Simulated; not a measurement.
# C4O4, B3LYP: a self-consistent calculation at fixed positions

Program: an electronic-structure code (development build), plane waves with its own PAW datasets. The cell is strained, with displaced atoms. It was generated, and needn't be a real material.

## Input

Lengths are in Å, energies in eV and positions fractional. Keys for the starting density, mixing and convergence are left out.

```yaml
crystal:
  lattice:
    - [5.8207534, -0.04841852, 0.10916344]
    - [-0.04841852, 5.79199473, -0.05343235]
    - [0.10916344, -0.05343235, 5.76143449]
  atoms:
    - { symbol: C, position: [0.9493414, 0.95969058, 0.94529499] }
    - { symbol: C, position: [0.54422955, 0.03182892, 0.46604935] }
    - { symbol: C, position: [0.46469237, 0.51831221, 0.04537362] }
    - { symbol: C, position: [0.04041604, 0.46737896, 0.53744586] }
    - { symbol: O, position: [0.06079929, 0.05948968, 0.06567365] }
    - { symbol: O, position: [0.43677301, 0.9289369, 0.56587623] }
    - { symbol: O, position: [0.57153515, 0.42878964, 0.92818] }
    - { symbol: O, position: [0.93124884, 0.56598285, 0.43837483] }
kpoints:
  mp_grid: { grid: [2, 2, 2], shift: [0, 0, 0] }
magnetization:
  spin_polarized: false
scf:
  occupations: { method: fermi_dirac }
hamiltonian:
  pseudopotentials: { kind: paw }
  xc: b3lyp
basis:
  ecutwfc: 420
```

## Result

The hybrid ran on the mesh above. Its free energy and density were then corrected to a 3×3×3 mesh, by adding the change that a BLYP run showed between the two meshes.

- Free energy: -3278.6799 eV per cell, -409.8350 eV per atom (its zero depends on the PAW datasets)
- Valence electrons: 40
- k-points at the start of the run: 8
- Spin: not polarised

Electrons near each atom are the smooth valence density's integral over a sphere (radii in Å: C 1.06, O 0.95). The spheres may overlap, only waves up to 11 Å⁻¹ are summed, and the values aren't ionic charges.

| Atom | Electrons |
|---|---|
| C 1 | 4.82 |
| C 2 | 5.38 |
| C 3 | 5.29 |
| C 4 | 5.20 |
| O 5 | 6.04 |
| O 6 | 6.23 |
| O 7 | 6.20 |
| O 8 | 6.17 |

Long-wave Fourier components of the smooth valence density, as its integral over the cell times exp(-iG·r), in electrons:

| h k l | d, Å | Re | Im |
|---|---|---|---|
| 1 0 0 | 5.817 | -0.01 | 0.89 |
| 0 1 0 | 5.791 | -0.02 | 0.05 |
| 0 0 1 | 5.758 | -0.36 | 0.55 |
| 1 0 1 | 4.171 | -0.21 | -4.18 |
| 1 -1 0 | 4.138 | -0.06 | -4.70 |
| 0 1 -1 | 4.120 | 0.19 | -5.46 |
| 1 1 0 | 4.071 | 0.17 | -3.86 |
| 0 1 1 | 4.047 | 0.11 | -5.07 |
| 1 0 -1 | 4.018 | 0.36 | 4.58 |
| 1 -1 1 | 3.425 | 23.2 | -1.63 |
| 1 1 1 | 3.346 | 22.9 | 1.45 |
| 1 1 -1 | 3.303 | 22.8 | -0.36 |
| 1 -1 -1 | 3.299 | 22.4 | 0.41 |
| 2 0 0 | 2.909 | 18.5 | 0.00 |

This state isn't known to be the ground state.
